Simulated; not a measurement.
# Cr2O6Pb2, r2SCAN +U: a self-consistent calculation at fixed positions

Program: an electronic-structure code (development build), plane waves with its own PAW datasets. The cell is a known structure type with other elements put in, at an estimated volume. It was generated, and needn't be a real material.

## Input

Lengths are in Å, energies in eV and positions fractional. Keys for the starting density, mixing and convergence are left out.

```yaml
crystal:
  lattice:
    - [0.0, 3.8786752, 3.8786752]
    - [3.8786752, 0.0, 3.8786752]
    - [3.8786752, 3.8786752, 0.0]
  atoms:
    - { symbol: Cr, position: [0.0, 0.0, 0.0], spin: 2.0 }
    - { symbol: Cr, position: [0.5, 0.5, 0.5], spin: -2.0 }
    - { symbol: O, position: [0.75, 0.25, 0.25] }
    - { symbol: O, position: [0.25, 0.75, 0.75] }
    - { symbol: O, position: [0.25, 0.75, 0.25] }
    - { symbol: O, position: [0.75, 0.25, 0.75] }
    - { symbol: O, position: [0.25, 0.25, 0.75] }
    - { symbol: O, position: [0.75, 0.75, 0.25] }
    - { symbol: Pb, position: [0.25, 0.25, 0.25] }
    - { symbol: Pb, position: [0.75, 0.75, 0.75] }
kpoints:
  mp_grid: { grid: [4, 4, 4], shift: [0.0, 0.0, 0.0] }
magnetization:
  spin_polarized: true
scf:
  occupations: { method: fermi_dirac, width: 0.0422 }
hamiltonian:
  pseudopotentials: { kind: paw }
  xc: r2scan
  hubbard:
    projectors: all-electron-ortho-atomic
    sites: [{ species: Cr, l: d, u_eff: 5.56 }]
basis:
  ecutwfc: 500
```

## Result

- Free energy: -34012.6562 eV per cell, -3401.2656 eV per atom (its zero depends on the PAW datasets)
- Energy extrapolated to zero smearing: -34012.6446 eV per cell
- Valence electrons: 92
- k-points at the start of the run: 8
- Spin: collinear
- Total spin moment of the cell: about -4.1 μB

Electrons near each atom are the smooth valence density's integral over a sphere (radii in Å: Cr 1.40, O 0.95, Pb 1.40). The spheres may overlap, only waves up to 11 Å⁻¹ are summed, and the values aren't ionic charges. The spin moments are the program's own, from other spheres that don't overlap.

| Atom | Electrons | Spin moment, μB |
|---|---|---|
| Cr 1 | 14.34 | -2.34 |
| Cr 2 | 14.34 | -2.34 |
| O 3 | 5.72 | 0.23 |
| O 4 | 5.72 | 0.23 |
| O 5 | 5.72 | 0.23 |
| O 6 | 5.72 | 0.23 |
| O 7 | 5.72 | 0.23 |
| O 8 | 5.72 | 0.23 |
| Pb 9 | 11.73 | 0.07 |
| Pb 10 | 11.73 | 0.07 |

Long-wave Fourier components of the smooth valence density, as its integral over the cell times exp(-iG·r), in electrons:

| h k l | d, Å | Re | Im |
|---|---|---|---|
| 1 1 0 | 3.879 | 12.9 | 0.00 |
| 0 1 1 | 3.879 | 12.9 | 0.00 |
| 1 0 1 | 3.879 | 12.9 | 0.00 |
| 1 -1 0 | 2.743 | 22.3 | 0.00 |
| 0 1 -1 | 2.743 | 22.3 | 0.00 |
| 1 0 -1 | 2.743 | 22.3 | 0.00 |
| 1 2 1 | 2.743 | 22.3 | 0.00 |
| 2 1 1 | 2.743 | 22.3 | 0.00 |
| 1 1 2 | 2.743 | 22.3 | 0.00 |
| 0 2 0 | 2.239 | -16.7 | 0.00 |
| 2 0 0 | 2.239 | -16.7 | 0.00 |
| 0 0 2 | 2.239 | -16.7 | 0.00 |
| 2 2 2 | 2.239 | -16.7 | 0.00 |
| 2 2 0 | 1.939 | 38.3 | 0.00 |

This state isn't known to be the ground state.
